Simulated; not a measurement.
# Ru2Ge2Nd, LDA: a self-consistent calculation at fixed positions

Program: an electronic-structure code (development build), plane waves with its own PAW datasets. The cell is disordered. It was generated, and needn't be a real material.

## Input

Lengths are in Å, energies in eV and positions fractional. Keys for the starting density, mixing and convergence are left out.

```yaml
crystal:
  lattice:
    - [3.929227, 0.334401, 0.016461]
    - [-0.868052, 5.058816, -0.661094]
    - [0.375272, 0.337303, 4.948423]
  atoms:
    - { symbol: Ru, position: [0.069326, 0.216352, 0.496767] }
    - { symbol: Ru, position: [0.588945, 0.535227, 0.669421] }
    - { symbol: Ge, position: [0.702623, 0.991341, 0.860664] }
    - { symbol: Ge, position: [0.598366, 0.323476, 0.194318] }
    - { symbol: Nd, position: [0.142159, 0.719687, 0.15547] }
kpoints:
  mp_grid: { grid: [5, 4, 4], shift: [0.0, 0.0, 0.5] }
magnetization:
  spin_polarized: false
scf:
  occupations: { method: gaussian, width: 0.0341 }
hamiltonian:
  pseudopotentials: { kind: paw }
  xc: lda
basis:
  ecutwfc: 420
```

## Result

- Free energy: -27089.3083 eV per cell, -5417.8617 eV per atom (its zero depends on the PAW datasets)
- Energy extrapolated to zero smearing: -27089.3013 eV per cell
- Valence electrons: 74
- k-points at the start of the run: 40
- Spin: not polarised

Electrons near each atom are the smooth valence density's integral over a sphere (radii in Å: Ru 1.40, Ge 1.40, Nd 1.40). The spheres may overlap, only waves up to 11 Å⁻¹ are summed, and the values aren't ionic charges.

| Atom | Electrons |
|---|---|
| Ru 1 | 15.14 |
| Ru 2 | 15.07 |
| Ge 3 | 13.16 |
| Ge 4 | 13.29 |
| Nd 5 | 11.60 |

Long-wave Fourier components of the smooth valence density, as the integral over the cell of the density times exp(-iG·r), in electrons:

| h k l | d, Å | Re | Im |
|---|---|---|---|
| 0 1 0 | 5.145 | -5.53 | -10.0 |
| 0 0 1 | 4.945 | -2.05 | 0.71 |
| 1 0 0 | 3.917 | -6.08 | 11.4 |
| 0 1 -1 | 3.690 | 12.6 | 7.14 |
| 0 1 1 | 3.452 | 1.79 | 15.1 |
| 1 -1 0 | 3.243 | 5.66 | 1.35 |
| 1 0 1 | 3.196 | -18.6 | 0.72 |
| 1 1 0 | 3.004 | 14.1 | 2.35 |
| 1 0 -1 | 2.958 | 3.45 | 11.9 |
| 1 -1 1 | 2.856 | -30.0 | 6.74 |
| 1 1 1 | 2.593 | 7.44 | 12.6 |
| 1 -1 -1 | 2.587 | 1.15 | -14.4 |
| 0 2 0 | 2.572 | -1.47 | -0.82 |
| 1 1 -1 | 2.543 | -4.03 | 26.6 |

This state isn't known to be the ground state. Spin polarisation was switched off, and a magnetic state may lie much lower.
